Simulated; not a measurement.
# RhHo, PBE: a self-consistent calculation at fixed positions

Program: an electronic-structure code (development build), plane waves with its own PAW datasets. The cell matches entry 1523385 of the Crystallography Open Database, at 0.990 times its volume per atom.

## Input

Lengths are in Å, energies in eV and positions fractional. Keys for the starting density, mixing and convergence are left out.

```yaml
crystal:
  lattice:
    - [3.36519541, 0.0, 0.0]
    - [0.0, 3.36519541, 0.0]
    - [0.0, 0.0, 3.36519541]
  atoms:
    - { symbol: Rh, position: [0.5, 0.5, 0.5] }
    - { symbol: Ho, position: [0.0, 0.0, 0.0] }
kpoints:
  mp_grid: { grid: [5, 5, 5], shift: [0.0, 0.0, 0.0] }
magnetization:
  spin_polarized: true
scf:
  occupations: { method: fermi_dirac, width: 0.0185 }
hamiltonian:
  pseudopotentials: { kind: paw }
  xc: pbe
basis:
  ecutwfc: 420
```

## Result

- Free energy: -17723.6522 eV per cell, -8861.8261 eV per atom (its zero depends on the PAW datasets)
- Energy extrapolated to zero smearing: -17723.6501 eV per cell
- Valence electrons: 38
- k-points at the start of the run: 63 (the crystal's symmetry wasn't imposed)
- Spin: collinear
- Total spin moment of the cell: about 3.9 μB

Electrons near each atom are the smooth valence density's integral over a sphere (radii in Å: Rh 1.40, Ho 1.40). The spheres may overlap, only waves up to 11 Å⁻¹ are summed, and the values aren't ionic charges. The spin moments are the program's own, from other spheres that don't overlap.

| Atom | Electrons | Spin moment, μB |
|---|---|---|
| Rh 1 | 16.29 | 0.06 |
| Ho 2 | 19.02 | 3.80 |

Long-wave Fourier components of the smooth valence density, as its integral over the cell times exp(-iG·r), in electrons:

| h k l | d, Å | Re | Im |
|---|---|---|---|
| 0 0 1 | 3.365 | 2.76 | 0.00 |
| 0 1 0 | 3.365 | 2.76 | 0.00 |
| 1 0 0 | 3.365 | 2.76 | 0.00 |
| 0 1 1 | 2.380 | 19.6 | 0.00 |
| 0 1 -1 | 2.380 | 19.6 | 0.00 |
| 1 0 1 | 2.380 | 19.6 | 0.00 |
| 1 0 -1 | 2.380 | 19.6 | 0.00 |
| 1 1 0 | 2.380 | 19.6 | 0.00 |
| 1 -1 0 | 2.380 | 19.6 | 0.00 |
| 1 1 1 | 1.943 | 2.69 | 0.00 |
| 1 1 -1 | 1.943 | 2.68 | 0.00 |
| 1 -1 1 | 1.943 | 2.68 | 0.00 |
| 1 -1 -1 | 1.943 | 2.68 | 0.00 |
| 0 0 2 | 1.683 | 12.1 | 0.00 |

This state isn't known to be the ground state. An open f shell has many self-consistent states, and a run often ends in a higher one.
